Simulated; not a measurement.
# Au2S2Fe2O2, PBE with spin-orbit coupling: a self-consistent calculation at fixed positions

Program: an electronic-structure code (development build), plane waves with its own PAW datasets. The cell is a known structure type with other elements put in, then strained and with its atoms displaced. It was generated, and needn't be a real material.

## Input

Lengths are in Å, energies in eV and positions fractional. Keys for the starting density, mixing and convergence are left out.

```yaml
crystal:
  lattice:
    - [4.078325, 0.005288, -0.002704]
    - [0.005288, 4.069947, -0.000981]
    - [-0.006116, -0.002219, 9.228388]
  atoms:
    - { symbol: Au, position: [0.723979, 0.230982, 0.501563] }
    - { symbol: Au, position: [0.295161, 0.737926, 0.518977] }
    - { symbol: S, position: [0.292536, 0.272154, 0.341415] }
    - { symbol: S, position: [0.741662, 0.711943, 0.675269] }
    - { symbol: Fe, position: [0.285568, 0.738245, 0.005207], spin: 4, spin_axis: [-0.00066, -0.00024, 1.0] }
    - { symbol: Fe, position: [0.805467, 0.352054, 0.972726], spin: 4, spin_axis: [-0.00066, -0.00024, 1.0] }
    - { symbol: O, position: [0.30157, 0.258114, 0.934383] }
    - { symbol: O, position: [0.806604, 0.758042, 0.081586] }
kpoints:
  mp_grid: { grid: [5, 5, 2], shift: [0.5, 0.0, 0.5] }
magnetization:
  noncollinear: true
  spin_orbit: true
scf:
  occupations: { method: fermi_dirac }
hamiltonian:
  pseudopotentials: { kind: paw_fr }
  xc: pbe
basis:
  ecutwfc: 420
```

## Result

- Free energy: -38269.0977 eV per cell, -4783.6372 eV per atom (its zero depends on the PAW datasets)
- Energy extrapolated to zero smearing: -38268.9918 eV per cell
- Valence electrons: 94
- k-points at the start of the run: 50
- Spin: spinor wavefunctions
- Total spin moment of the cell: about (-0.2, -8.0, 2.8) μB

Electrons near each atom are the smooth valence density's integral over a sphere (radii in Å: Au 1.40, S 1.32, Fe 1.40, O 0.95). The spheres may overlap, only waves up to 11 Å⁻¹ are summed, and the values aren't ionic charges. The spin moments are the program's own, under a smooth weight round each atom that overlaps its neighbours', so an atom can show some of a neighbour's spin and they needn't add up to the total.

| Atom | Electrons | Spin moment (x, y, z), μB |
|---|---|---|
| Au 1 | 17.95 | 0.00, -0.02, 0.01 |
| Au 2 | 17.94 | 0.00, -0.02, 0.01 |
| S 3 | 5.27 | 0.00, -0.04, 0.01 |
| S 4 | 5.30 | 0.00, -0.05, 0.02 |
| Fe 5 | 15.20 | -0.01, -3.30, 1.14 |
| Fe 6 | 15.35 | -0.13, -3.28, 1.15 |
| O 7 | 5.58 | -0.01, -0.60, 0.21 |
| O 8 | 5.55 | -0.02, -0.66, 0.23 |

Long-wave Fourier components of the smooth valence density, as its integral over the cell times exp(-iG·r), in electrons:

| h k l | d, Å | Re | Im |
|---|---|---|---|
| 0 0 1 | 9.228 | -0.50 | 4.15 |
| 0 0 2 | 4.614 | 58.2 | -0.44 |
| 1 0 0 | 4.078 | -5.88 | 0.02 |
| 0 1 0 | 4.070 | -9.53 | 2.55 |
| 1 0 -1 | 3.732 | 10.7 | -0.49 |
| 1 0 1 | 3.728 | 5.57 | -1.63 |
| 0 1 -1 | 3.724 | -7.56 | 4.70 |
| 0 1 1 | 3.723 | -9.09 | 0.83 |
| 0 0 3 | 3.076 | 5.26 | 7.97 |
| 1 0 -2 | 3.058 | -8.25 | -0.99 |
| 1 0 2 | 3.054 | 0.60 | -2.22 |
| 0 1 -2 | 3.053 | -24.2 | 3.59 |
| 0 1 2 | 3.051 | 11.6 | -0.97 |
| 1 1 0 | 2.885 | 26.1 | -6.40 |

This state isn't known to be the ground state.
